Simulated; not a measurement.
# Th2, PBE: a self-consistent calculation at fixed positions

Program: an electronic-structure code (development build), plane waves with its own PAW datasets. The cell is strained, with displaced atoms. It was generated, and needn't be a real material.

## Input

Lengths are in Å, energies in eV and positions fractional. Keys for the starting density, mixing and convergence are left out.

```yaml
crystal:
  lattice:
    - [-2.521393, -0.035217, 2.524053]
    - [2.583322, -0.00211, 2.585982]
    - [0.033106, 5.048692, -0.037327]
  atoms:
    - { symbol: Th, position: [0.999365, 0.99692, 0.003104] }
    - { symbol: Th, position: [0.497629, 0.507017, 0.498652] }
kpoints:
  mp_grid: { grid: [5, 5, 4], shift: [0.0, 0.0, 0.5] }
magnetization:
  spin_polarized: false
scf:
  occupations: { method: fermi_dirac }
  lower_state_search: "off"
hamiltonian:
  pseudopotentials: { kind: paw }
  xc: pbe
basis:
  ecutwfc: 420
```

## Result

- Free energy: -26467.3711 eV per cell, -13233.6856 eV per atom (its zero depends on the PAW datasets)
- Energy extrapolated to zero smearing: -26467.3231 eV per cell
- Valence electrons: 24
- k-points at the start of the run: 50
- Spin: not polarised

Electrons near each atom are the smooth valence density's integral over a sphere (radii in Å: Th 1.40). The spheres may overlap, only waves up to 11 Å⁻¹ are summed, and the values aren't ionic charges.

| Atom | Electrons |
|---|---|
| Th 1 | 8.62 |
| Th 2 | 8.62 |

Long-wave Fourier components of the smooth valence density, as its integral over the cell times exp(-iG·r), in electrons:

| h k l | d, Å | Re | Im |
|---|---|---|---|
| 0 0 1 | 5.048 | 0.00 | -0.22 |
| 0 1 0 | 3.655 | 0.00 | 0.34 |
| 1 0 0 | 3.567 | 0.00 | -0.06 |
| 0 1 -1 | 2.962 | 7.29 | -0.05 |
| 0 1 1 | 2.959 | 7.28 | -0.13 |
| 1 0 -1 | 2.941 | 7.17 | 0.11 |
| 1 0 1 | 2.886 | 6.87 | 0.03 |
| 1 1 0 | 2.554 | 5.06 | -0.01 |
| 1 -1 0 | 2.552 | 5.04 | 0.11 |
| 0 0 2 | 2.524 | 4.95 | -0.05 |
| 1 1 -1 | 2.293 | 0.00 | 0.15 |
| 1 -1 -1 | 2.289 | 0.00 | -0.09 |
| 1 1 1 | 2.265 | 0.00 | 0.04 |
| 1 -1 1 | 2.265 | 0.00 | -0.18 |

This state isn't known to be the ground state.
